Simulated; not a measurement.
# As6CoReSr2, a composed functional: a self-consistent calculation at fixed positions

Program: an electronic-structure code (development build), plane waves with its own PAW datasets. The cell is a known structure type with other elements put in, at an estimated volume. It was generated, and needn't be a real material.

## Input

Lengths are in Å, energies in eV and positions fractional. Keys for the starting density, mixing and convergence are left out.

```yaml
crystal:
  lattice:
    - [0.0, 6.56834, 0.0]
    - [6.56834, 0.0, 0.0]
    - [3.28417, 3.28417, -4.694218]
  atoms:
    - { symbol: As, position: [0.2282, 0.2897, 0.0] }
    - { symbol: As, position: [0.2897, 0.7718, 0.0] }
    - { symbol: As, position: [0.7718, 0.7103, 0.0] }
    - { symbol: As, position: [0.7103, 0.2282, 0.0] }
    - { symbol: Co, position: [0.0, 0.0, 0.0] }
    - { symbol: Re, position: [0.5, 0.5, 0.0] }
    - { symbol: Sr, position: [0.75, 0.25, 0.5] }
    - { symbol: Sr, position: [0.25, 0.75, 0.5] }
    - { symbol: As, position: [0.2575, 0.2575, 0.485] }
    - { symbol: As, position: [0.7425, 0.7425, 0.515] }
kpoints:
  mp_grid: { grid: [2, 2, 2], shift: [0, 0, 0] }
magnetization:
  spin_polarized: false
scf:
  occupations: { method: gaussian, width: 0.1839 }
hamiltonian:
  pseudopotentials: { kind: paw }
  xc:
    exchange: pbe
    correlation: pbe
    exx: { coeff: 0.304, omega: 0.145 }
basis:
  ecutwfc: 420
```

## Result

The hybrid ran on the mesh above. Its free energy and density were then corrected to a 4×4×4 mesh, by adding the change that a PBE run showed between the two meshes.

- Free energy: -52230.1358 eV per cell, -5223.0136 eV per atom (its zero depends on the PAW datasets)
- Valence electrons: 142
- k-points at the start of the run: 4
- Spin: not polarised

Electrons near each atom are the smooth valence density's integral over a sphere (radii in Å: As 1.40, Co 1.39, Re 1.40, Sr 1.40). The spheres may overlap, only waves up to 11 Å⁻¹ are summed, and the values aren't ionic charges.

| Atom | Electrons |
|---|---|
| As 1 | 14.31 |
| As 2 | 14.31 |
| As 3 | 14.31 |
| As 4 | 14.31 |
| Co 5 | 16.88 |
| Re 6 | 14.72 |
| Sr 7 | 8.06 |
| Sr 8 | 8.06 |
| As 9 | 14.27 |
| As 10 | 14.27 |

Long-wave Fourier components of the smooth valence density, as its integral over the cell times exp(-iG·r), in electrons:

| h k l | d, Å | Re | Im |
|---|---|---|---|
| 0 1 0 | 5.382 | -1.01 | 0.00 |
| 0 1 1 | 5.382 | -1.01 | 0.00 |
| 1 0 0 | 5.382 | -1.01 | 0.00 |
| 1 0 1 | 5.382 | -1.01 | 0.00 |
| 0 0 1 | 4.694 | 37.8 | 0.00 |
| 1 1 1 | 4.644 | 35.9 | 0.00 |
| 1 -1 0 | 4.644 | 35.9 | 0.00 |
| 1 1 0 | 3.302 | 9.77 | 0.00 |
| 1 1 2 | 3.302 | 9.77 | 0.00 |
| 1 -1 1 | 3.302 | 9.77 | 0.00 |
| 1 -1 -1 | 3.302 | 9.77 | 0.00 |
| 0 2 1 | 3.284 | 14.5 | 0.00 |
| 2 0 1 | 3.284 | 14.5 | 0.00 |
| 0 1 2 | 2.825 | 5.08 | 0.00 |

This state isn't known to be the ground state.
